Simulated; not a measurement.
# Cr2O4, r2SCAN: a self-consistent calculation at fixed positions

Program: an electronic-structure code (development build), plane waves with its own PAW datasets. The cell is a known structure type with other elements put in, at an estimated volume. It was generated, and needn't be a real material.

## Input

Lengths are in Å, energies in eV and positions fractional. Keys for the starting density, mixing and convergence are left out.

```yaml
crystal:
  lattice:
    - [4.46279795, 0.0, 0.0]
    - [0.0, 4.46279795, 0.0]
    - [0.0, 0.0, 2.93362772]
  atoms:
    - { symbol: Cr, position: [0.0, 0.0, 0.0], spin: 3.0 }
    - { symbol: Cr, position: [0.5, 0.5, 0.5], spin: 3.0 }
    - { symbol: O, position: [0.304, 0.304, 0.0] }
    - { symbol: O, position: [0.696, 0.696, 0.0] }
    - { symbol: O, position: [0.804, 0.196, 0.5] }
    - { symbol: O, position: [0.196, 0.804, 0.5] }
kpoints:
  mp_grid: { grid: [4, 4, 6], shift: [0.0, 0.0, 0.5] }
magnetization:
  spin_polarized: true
scf:
  occupations: { method: fermi_dirac }
hamiltonian:
  pseudopotentials: { kind: paw }
  xc: r2scan
basis:
  ecutwfc: 500
```

## Result

- Free energy: -9042.4404 eV per cell, -1507.0734 eV per atom (its zero depends on the PAW datasets)
- Energy extrapolated to zero smearing: -9042.4198 eV per cell
- Valence electrons: 52
- k-points at the start of the run: 18
- Spin: collinear
- Total spin moment of the cell: about 4.0 μB

Electrons near each atom are the smooth valence density's integral over a sphere (radii in Å: Cr 1.40, O 0.95). The spheres may overlap, only waves up to 11 Å⁻¹ are summed, and the values aren't ionic charges. The spin moments are the program's own, from other spheres that don't overlap.

| Atom | Electrons | Spin moment, μB |
|---|---|---|
| Cr 1 | 14.50 | 1.89 |
| Cr 2 | 14.50 | 1.89 |
| O 3 | 5.75 | -0.13 |
| O 4 | 5.75 | -0.13 |
| O 5 | 5.75 | -0.13 |
| O 6 | 5.75 | -0.13 |

Long-wave Fourier components of the smooth valence density, as its integral over the cell times exp(-iG·r), in electrons:

| h k l | d, Å | Re | Im |
|---|---|---|---|
| 1 1 0 | 3.156 | 20.9 | 0.00 |
| 1 -1 0 | 3.156 | 20.9 | 0.00 |
| 0 1 1 | 2.451 | 10.8 | 0.00 |
| 0 1 -1 | 2.451 | 10.8 | 0.00 |
| 1 0 1 | 2.451 | 10.8 | 0.00 |
| 1 0 -1 | 2.451 | 10.8 | 0.00 |
| 0 2 0 | 2.231 | 3.91 | 0.00 |
| 2 0 0 | 2.231 | 3.91 | 0.00 |
| 1 1 1 | 2.149 | -11.8 | 0.00 |
| 1 1 -1 | 2.149 | -11.8 | 0.00 |
| 1 -1 1 | 2.149 | 11.8 | 0.00 |
| 1 -1 -1 | 2.149 | 11.8 | 0.00 |
| 1 2 0 | 1.996 | 7.20 | 0.00 |
| 1 -2 0 | 1.996 | -7.20 | 0.00 |

This state isn't known to be the ground state.
